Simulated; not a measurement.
# C4N8Hg4, a composed functional: a self-consistent calculation at fixed positions

Program: an electronic-structure code (development build), plane waves with its own PAW datasets. The cell matches entry 4344236 of the Crystallography Open Database, at 0.974 times its volume per atom.

## Input

Lengths are in Å, energies in eV and positions fractional. Keys for the starting density, mixing and convergence are left out.

```yaml
crystal:
  lattice:
    - [6.790936, 0.0, 0.0]
    - [0.0, 6.917397, 0.0]
    - [-2.168548, 0.0, 5.056666]
  atoms:
    - { symbol: C, position: [0.2313, 0.1197, 0.4342] }
    - { symbol: C, position: [0.2687, 0.6197, 0.5658] }
    - { symbol: C, position: [0.7687, 0.8803, 0.5658] }
    - { symbol: C, position: [0.7313, 0.3803, 0.4342] }
    - { symbol: "N", position: [0.218, 0.1267, 0.1846] }
    - { symbol: "N", position: [0.282, 0.6267, 0.8154] }
    - { symbol: "N", position: [0.782, 0.8733, 0.8154] }
    - { symbol: "N", position: [0.718, 0.3733, 0.1846] }
    - { symbol: "N", position: [0.2996, 0.122, 0.6536] }
    - { symbol: "N", position: [0.2004, 0.622, 0.3464] }
    - { symbol: "N", position: [0.7004, 0.878, 0.3464] }
    - { symbol: "N", position: [0.7996, 0.378, 0.6536] }
    - { symbol: Hg, position: [0.7578, 0.1338, 0.9949] }
    - { symbol: Hg, position: [0.7422, 0.6338, 0.0051] }
    - { symbol: Hg, position: [0.2422, 0.8662, 0.0051] }
    - { symbol: Hg, position: [0.2578, 0.3662, 0.9949] }
kpoints:
  mp_grid: { grid: [3, 3, 4], shift: [0.5, 0.0, 0.5] }
magnetization:
  spin_polarized: false
scf:
  occupations: { method: fermi_dirac, width: 0.0105 }
  lower_state_search: "off"
hamiltonian:
  pseudopotentials: { kind: paw }
  xc:
    exchange: { pbe: { weight: 1.0, kappa: 0.611, mu: 0.2525 } }
    correlation: pbe
basis:
  ecutwfc: 420
```

## Result

- Free energy: -59496.6993 eV per cell, -3718.5437 eV per atom (its zero depends on the PAW datasets)
- Energy extrapolated to zero smearing: -59496.6993 eV per cell
- Valence electrons: 136
- k-points at the start of the run: 12
- Spin: not polarised

Electrons near each atom are the smooth valence density's integral over a sphere (radii in Å: C 1.06, N 1.02, Hg 1.40). The spheres may overlap, only waves up to 11 Å⁻¹ are summed, and the values aren't ionic charges.

| Atom | Electrons |
|---|---|
| C 1 | 5.35 |
| C 2 | 5.35 |
| C 3 | 5.35 |
| C 4 | 5.35 |
| N 5 | 5.23 |
| N 6 | 5.23 |
| N 7 | 5.23 |
| N 8 | 5.23 |
| N 9 | 5.48 |
| N 10 | 5.48 |
| N 11 | 5.48 |
| N 12 | 5.48 |
| Hg 13 | 18.68 |
| Hg 14 | 18.68 |
| Hg 15 | 18.68 |
| Hg 16 | 18.68 |

Long-wave Fourier components of the smooth valence density, as its integral over the cell times exp(-iG·r), in electrons:

| h k l | d, Å | Re | Im |
|---|---|---|---|
| 0 0 1 | 5.057 | 51.9 | 0.00 |
| 1 1 0 | 4.634 | 1.66 | 0.00 |
| 1 -1 0 | 4.634 | 1.66 | 0.00 |
| 0 1 1 | 4.082 | -2.87 | 0.00 |
| 0 1 -1 | 4.082 | 2.87 | 0.00 |
| 1 1 -1 | 4.059 | 9.56 | 0.00 |
| 1 -1 -1 | 4.059 | 9.56 | 0.00 |
| 0 2 0 | 3.459 | -5.15 | 0.00 |
| 2 0 -1 | 3.300 | -30.0 | 0.00 |
| 2 0 0 | 3.121 | -84.1 | 0.00 |
| 1 2 0 | 3.025 | 14.5 | 0.00 |
| 1 -2 0 | 3.025 | -14.5 | 0.00 |
| 1 1 1 | 3.006 | -0.68 | 0.00 |
| 1 -1 1 | 3.006 | -0.68 | 0.00 |

This state isn't known to be the ground state.
